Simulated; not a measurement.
# GeAg2S4Ba, a composed functional: a self-consistent calculation at fixed positions

Program: an electronic-structure code (development build), plane waves with its own PAW datasets. The cell is strained, with displaced atoms. It was generated, and needn't be a real material.

## Input

Lengths are in Å, energies in eV and positions fractional. Keys for the starting density, mixing and convergence are left out.

```yaml
crystal:
  lattice:
    - [-3.33366, 3.329984, 3.906861]
    - [3.340797, -3.319669, 3.904154]
    - [3.333469, 3.319477, -3.898076]
  atoms:
    - { symbol: Ge, position: [0.509688, 0.504681, 0.010023] }
    - { symbol: Ag, position: [0.727519, 0.239891, 0.490499] }
    - { symbol: Ag, position: [0.234606, 0.747779, 0.488347] }
    - { symbol: S, position: [0.54847, 0.534601, 0.368061] }
    - { symbol: S, position: [0.453969, 0.841549, 0.004685] }
    - { symbol: S, position: [0.145199, 0.153529, 0.633926] }
    - { symbol: S, position: [0.850443, 0.47083, 0.003535] }
    - { symbol: Ba, position: [0.019411, 0.002848, 0.994172] }
kpoints:
  mp_grid: { grid: [4, 4, 4], shift: [0.5, 0.0, 0.5] }
magnetization:
  spin_polarized: false
scf:
  occupations: { method: fermi_dirac }
  lower_state_search: "off"
hamiltonian:
  pseudopotentials: { kind: paw }
  xc: { exchange: rpw86, correlation: pbe }
basis:
  ecutwfc: 420
```

## Result

- Free energy: -29275.5262 eV per cell, -3659.4408 eV per atom (its zero depends on the PAW datasets)
- Energy extrapolated to zero smearing: -29275.5261 eV per cell
- Valence electrons: 86
- k-points at the start of the run: 32
- Spin: not polarised

Electrons near each atom are the smooth valence density's integral over a sphere (radii in Å: Ge 1.40, Ag 1.40, S 1.32, Ba 1.40). The spheres may overlap, only waves up to 11 Å⁻¹ are summed, and the values aren't ionic charges.

| Atom | Electrons |
|---|---|
| Ge 1 | 13.81 |
| Ag 2 | 18.13 |
| Ag 3 | 18.08 |
| S 4 | 5.65 |
| S 5 | 5.52 |
| S 6 | 5.48 |
| S 7 | 5.54 |
| Ba 8 | 7.38 |

Long-wave Fourier components of the smooth valence density, as the integral over the cell of the density times exp(-iG·r), in electrons:

| h k l | d, Å | Re | Im |
|---|---|---|---|
| 0 1 0 | 5.079 | -8.42 | 0.49 |
| 1 0 0 | 5.070 | -9.36 | -0.03 |
| 1 0 -1 | 5.070 | -8.89 | -2.51 |
| 0 1 -1 | 5.057 | -10.8 | -1.15 |
| 1 -1 0 | 4.711 | -11.7 | -3.86 |
| 0 0 1 | 4.710 | -11.1 | -2.79 |
| 1 1 -1 | 3.905 | -18.6 | -3.99 |
| 1 -1 -1 | 3.337 | 32.7 | -0.07 |
| 1 -1 1 | 3.325 | 31.8 | 2.84 |
| 1 1 0 | 3.011 | 37.6 | -6.29 |
| 2 0 -1 | 3.007 | 37.2 | 11.8 |
| 0 2 -1 | 3.006 | 37.5 | 8.45 |
| 1 1 -2 | 3.002 | 37.5 | -7.52 |
| 0 1 1 | 2.789 | -5.14 | 6.15 |

This state isn't known to be the ground state.
